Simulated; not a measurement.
# W7Cr, a composed functional +U: a self-consistent calculation at fixed positions

Program: an electronic-structure code (development build), plane waves with its own PAW datasets. The cell is a crystal's, with a point defect. It was generated, and needn't be a real material.

## Input

Lengths are in Å, energies in eV and positions fractional. Keys for the starting density, mixing and convergence are left out.

```yaml
crystal:
  lattice:
    - [-1.605184, 1.629457, 4.996019]
    - [4.861424, -1.619463, 1.677299]
    - [1.600224, 4.810111, 1.689773]
  atoms:
    - { symbol: W, position: [0.996303, 0.000308, 0.007105] }
    - { symbol: W, position: [0.507285, 0.004466, 0.489644] }
    - { symbol: W, position: [0.760039, 0.510045, 0.24829] }
    - { symbol: W, position: [0.247553, 0.487634, 0.765756] }
    - { symbol: W, position: [0.114622, 0.257043, 0.386958] }
    - { symbol: W, position: [0.6281, 0.242266, 0.871153] }
    - { symbol: W, position: [0.376916, 0.756687, 0.129935] }
    - { symbol: Cr, position: [0.884855, 0.748687, 0.624127] }
kpoints:
  mp_grid: { grid: [4, 4, 4], shift: [0.0, 0.5, 0.5] }
magnetization:
  spin_polarized: false
scf:
  occupations: { method: fermi_dirac }
  lower_state_search: "off"
hamiltonian:
  pseudopotentials: { kind: paw }
  xc:
    exchange: { pbe: { weight: 1.0, kappa: 0.72, mu: 0.2666 } }
    correlation: { pbe: { weight: 1.0, beta: 0.043 } }
  hubbard:
    projectors: all-electron-ortho-atomic
    sites: [{ species: Cr, l: d, u_eff: 5.6 }]
basis:
  ecutwfc: 420
```

## Result

- Free energy: -76641.0567 eV per cell, -9580.1321 eV per atom (its zero depends on the PAW datasets)
- Energy extrapolated to zero smearing: -76640.9676 eV per cell
- Valence electrons: 112
- k-points at the start of the run: 32
- Spin: not polarised

Electrons near each atom are the smooth valence density's integral over a sphere (radii in Å: W 1.40, Cr 1.40). The spheres may overlap, only waves up to 11 Å⁻¹ are summed, and the values aren't ionic charges.

| Atom | Electrons |
|---|---|
| W 1 | 12.47 |
| W 2 | 12.42 |
| W 3 | 12.44 |
| W 4 | 12.43 |
| W 5 | 12.44 |
| W 6 | 12.46 |
| W 7 | 12.40 |
| Cr 8 | 13.38 |

Eigenvalues of the Hubbard occupation matrices (for one spin):

- Cr 8 3d: 0.12 0.13 0.75 0.76 0.80

Long-wave Fourier components of the smooth valence density, as its integral over the cell times exp(-iG·r), in electrons:

| h k l | d, Å | Re | Im |
|---|---|---|---|
| 0 1 0 | 5.319 | 0.47 | 0.45 |
| 1 0 0 | 4.817 | 2.69 | 1.73 |
| 0 0 1 | 4.673 | -0.66 | 0.10 |
| 1 0 1 | 4.638 | -1.21 | -0.29 |
| 1 -1 0 | 3.829 | -0.28 | -0.29 |
| 0 1 1 | 3.801 | 1.03 | -1.28 |
| 1 1 1 | 3.532 | -1.19 | -0.92 |
| 1 -1 1 | 3.461 | 0.70 | 3.29 |
| 1 1 0 | 3.358 | -3.09 | 2.24 |
| 0 1 -1 | 3.278 | -0.63 | -0.21 |
| 1 0 -1 | 2.760 | -1.11 | -2.88 |
| 2 0 1 | 2.738 | -2.06 | -1.28 |
| 0 2 0 | 2.660 | -2.42 | 0.14 |
| 1 0 2 | 2.659 | 3.11 | -3.25 |

This state isn't known to be the ground state.
